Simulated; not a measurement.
# Ti2S2, PBE with spin-orbit coupling: a self-consistent calculation at fixed positions

Program: an electronic-structure code (development build), plane waves with its own PAW datasets. The cell is strained, with displaced atoms. It was generated, and needn't be a real material.

## Input

Lengths are in Å, energies in eV and positions fractional. Keys for the starting density, mixing and convergence are left out.

```yaml
crystal:
  lattice:
    - [1.547535, 2.837954, -0.015885]
    - [-1.652373, 2.898482, 0.047515]
    - [-0.123727, 0.035638, 6.306028]
  atoms:
    - { symbol: Ti, position: [0.991709, 0.004399, 0.007994], spin: 1, spin_axis: [-0.01962, 0.00565, 0.99979] }
    - { symbol: Ti, position: [0.010798, 0.014316, 0.501897], spin: 1, spin_axis: [-0.01962, 0.00565, 0.99979] }
    - { symbol: S, position: [0.339658, 0.325197, 0.251971] }
    - { symbol: S, position: [0.699087, 0.670218, 0.750735] }
kpoints:
  mp_grid: { grid: [7, 6, 3], shift: [0.5, 0.0, 0.5] }
magnetization:
  noncollinear: true
  spin_orbit: true
scf:
  occupations: { method: fermi_dirac, width: 0.0309 }
hamiltonian:
  pseudopotentials: { kind: paw_fr }
  xc: pbe
basis:
  ecutwfc: 420
```

## Result

- Free energy: -6809.1967 eV per cell, -1702.2992 eV per atom (its zero depends on the PAW datasets)
- Energy extrapolated to zero smearing: -6809.1926 eV per cell
- Valence electrons: 36
- k-points at the start of the run: 126
- Spin: spinor wavefunctions, with every site's spin moment under 0.01 μB

Electrons near each atom are the smooth valence density's integral over a sphere (radii in Å: Ti 1.40, S 1.32). The spheres may overlap, only waves up to 11 Å⁻¹ are summed, and the values aren't ionic charges.

| Atom | Electrons |
|---|---|
| Ti 1 | 11.23 |
| Ti 2 | 11.25 |
| S 3 | 5.72 |
| S 4 | 5.67 |

Long-wave Fourier components of the smooth valence density, as its integral over the cell times exp(-iG·r), in electrons:

| h k l | d, Å | Re | Im |
|---|---|---|---|
| 0 0 1 | 6.302 | -0.05 | -0.40 |
| 0 0 2 | 3.151 | 9.46 | -0.87 |
| 1 1 0 | 2.867 | 11.1 | -0.62 |
| 0 1 0 | 2.837 | 11.7 | -0.86 |
| 1 0 0 | 2.749 | 11.7 | 0.13 |
| 0 1 1 | 2.626 | -3.56 | 0.13 |
| 1 1 1 | 2.619 | 3.29 | 0.57 |
| 1 1 -1 | 2.599 | -3.07 | 1.76 |
| 0 1 -1 | 2.549 | 3.33 | 0.73 |
| 1 0 -1 | 2.547 | 3.32 | 0.62 |
| 1 0 1 | 2.494 | -3.11 | 0.94 |
| 0 1 2 | 2.151 | 11.6 | -1.27 |
| 1 1 2 | 2.131 | 11.6 | -1.51 |
| 1 1 -2 | 2.110 | 11.4 | -0.15 |

This state isn't known to be the ground state.
